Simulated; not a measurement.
# Ir3CoDy, a composed functional: a self-consistent calculation at fixed positions

Program: an electronic-structure code (development build), plane waves with its own PAW datasets. The cell is a known structure type with other elements put in, at an estimated volume. It was generated, and needn't be a real material.

## Input

Lengths are in Å, energies in eV and positions fractional. Keys for the starting density, mixing and convergence are left out.

```yaml
crystal:
  lattice:
    - [4.091967, 0.0, 0.0]
    - [0.0, 4.091967, 0.0]
    - [0.0, 0.0, 4.091967]
  atoms:
    - { symbol: Ir, position: [0.5, 0.5, 0.0] }
    - { symbol: Ir, position: [0.0, 0.5, 0.5] }
    - { symbol: Ir, position: [0.5, 0.0, 0.5] }
    - { symbol: Co, position: [0.5, 0.5, 0.5] }
    - { symbol: Dy, position: [0.0, 0.0, 0.0] }
kpoints:
  mp_grid: { grid: [5, 5, 5], shift: [0.0, 0.0, 0.0] }
magnetization:
  spin_polarized: false
scf:
  occupations: { method: gaussian, width: 0.0124 }
  lower_state_search: "off"
hamiltonian:
  pseudopotentials: { kind: paw }
  xc: { exchange: { rpbe: 0.26, b88: 0.74 }, correlation: lda }
basis:
  ecutwfc: 420
```

## Result

- Free energy: -52029.6062 eV per cell, -10405.9212 eV per atom (its zero depends on the PAW datasets)
- Energy extrapolated to zero smearing: -52029.6039 eV per cell
- Valence electrons: 88
- k-points at the start of the run: 10
- Spin: not polarised

Electrons near each atom are the smooth valence density's integral over a sphere (radii in Å: Ir 1.40, Co 1.39, Dy 1.40). The spheres may overlap, only waves up to 11 Å⁻¹ are summed, and the values aren't ionic charges.

| Atom | Electrons |
|---|---|
| Ir 1 | 16.80 |
| Ir 2 | 16.80 |
| Ir 3 | 16.80 |
| Co 4 | 20.89 |
| Dy 5 | 18.28 |

Long-wave Fourier components of the smooth valence density, as its integral over the cell times exp(-iG·r), in electrons:

| h k l | d, Å | Re | Im |
|---|---|---|---|
| 0 0 1 | 4.092 | -11.7 | 0.00 |
| 0 1 0 | 4.092 | -11.7 | 0.00 |
| 1 0 0 | 4.092 | -11.7 | 0.00 |
| 0 1 1 | 2.893 | 15.1 | 0.00 |
| 0 1 -1 | 2.893 | 15.1 | 0.00 |
| 1 0 1 | 2.893 | 15.1 | 0.00 |
| 1 0 -1 | 2.893 | 15.1 | 0.00 |
| 1 1 0 | 2.893 | 15.1 | 0.00 |
| 1 -1 0 | 2.893 | 15.1 | 0.00 |
| 1 1 1 | 2.362 | 22.0 | 0.00 |
| 1 1 -1 | 2.362 | 22.0 | 0.00 |
| 1 -1 1 | 2.362 | 22.0 | 0.00 |
| 1 -1 -1 | 2.362 | 22.0 | 0.00 |
| 0 0 2 | 2.046 | 36.6 | 0.00 |

A later search on this cell and these settings reached a state 26 meV per atom lower, so the state above isn't the ground state.
